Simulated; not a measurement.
# O8V2Yb2, a composed functional: a self-consistent calculation at fixed positions

Program: an electronic-structure code (development build), plane waves with its own PAW datasets. The cell is disordered. It was generated, and needn't be a real material.

## Input

Lengths are in Å, energies in eV and positions fractional. Keys for the starting density, mixing and convergence are left out.

```yaml
crystal:
  lattice:
    - [6.036782, -1.119044, 0.45932]
    - [1.119968, 5.00089, 0.930046]
    - [0.777061, 1.299657, 5.550384]
  atoms:
    - { symbol: O, position: [0.372314, 0.225881, 0.627883] }
    - { symbol: O, position: [0.280206, 0.871776, 0.382679] }
    - { symbol: O, position: [0.463159, 0.171495, 0.310125] }
    - { symbol: O, position: [0.576517, 0.470477, 0.89863] }
    - { symbol: O, position: [0.664612, 0.285144, 0.469498] }
    - { symbol: O, position: [0.319453, 0.167918, 0.96061] }
    - { symbol: O, position: [0.538808, 0.94093, 0.614357] }
    - { symbol: O, position: [0.078062, 0.969734, 0.152857] }
    - { symbol: V, position: [0.845941, 0.68858, 0.536899] }
    - { symbol: V, position: [0.05103, 0.214246, 0.458776] }
    - { symbol: Yb, position: [0.188171, 0.664977, 0.896104] }
    - { symbol: Yb, position: [0.708651, 0.969285, 0.983442] }
kpoints:
  mp_grid: { grid: [3, 4, 4], shift: [0.5, 0.5, 0.0] }
magnetization:
  spin_polarized: false
scf:
  occupations: { method: fermi_dirac }
  lower_state_search: "off"
hamiltonian:
  pseudopotentials: { kind: paw }
  xc:
    exchange: { pbe: { weight: 1.0, kappa: 0.561, mu: 0.2358 } }
    correlation: { pbe: { weight: 1.0, beta: 0.0349 } }
basis:
  ecutwfc: 420
```

## Result

- Free energy: -38029.7988 eV per cell, -3169.1499 eV per atom (its zero depends on the PAW datasets)
- Energy extrapolated to zero smearing: -38029.5052 eV per cell
- Valence electrons: 122
- k-points at the start of the run: 24
- Spin: not polarised

Electrons near each atom are the smooth valence density's integral over a sphere (radii in Å: O 0.95, V 1.40, Yb 1.40). The spheres may overlap, only waves up to 11 Å⁻¹ are summed, and the values aren't ionic charges.

| Atom | Electrons |
|---|---|
| O 1 | 5.39 |
| O 2 | 5.39 |
| O 3 | 5.34 |
| O 4 | 5.42 |
| O 5 | 5.41 |
| O 6 | 5.39 |
| O 7 | 5.46 |
| O 8 | 5.46 |
| V 9 | 11.74 |
| V 10 | 11.77 |
| Yb 11 | 21.94 |
| Yb 12 | 21.90 |

Long-wave Fourier components of the smooth valence density, as its integral over the cell times exp(-iG·r), in electrons:

| h k l | d, Å | Re | Im |
|---|---|---|---|
| 1 0 0 | 6.073 | -1.09 | -2.95 |
| 0 0 1 | 5.161 | 9.25 | 12.4 |
| 0 1 0 | 4.730 | 20.9 | 6.73 |
| 0 1 1 | 4.558 | -5.76 | 6.06 |
| 1 0 1 | 4.278 | -3.80 | -7.31 |
| 1 1 1 | 3.873 | -0.98 | 27.9 |
| 1 -1 0 | 3.770 | -8.56 | -0.69 |
| 1 1 0 | 3.695 | -6.67 | 23.7 |
| 1 0 -1 | 3.659 | -7.43 | 1.08 |
| 1 -1 -1 | 3.454 | -3.91 | 25.6 |
| 2 0 0 | 3.036 | -18.7 | -18.9 |
| 0 1 -1 | 2.932 | 16.9 | 26.0 |
| 2 0 1 | 2.818 | -20.9 | -30.4 |
| 0 1 2 | 2.810 | 4.45 | -7.74 |

This state isn't known to be the ground state.
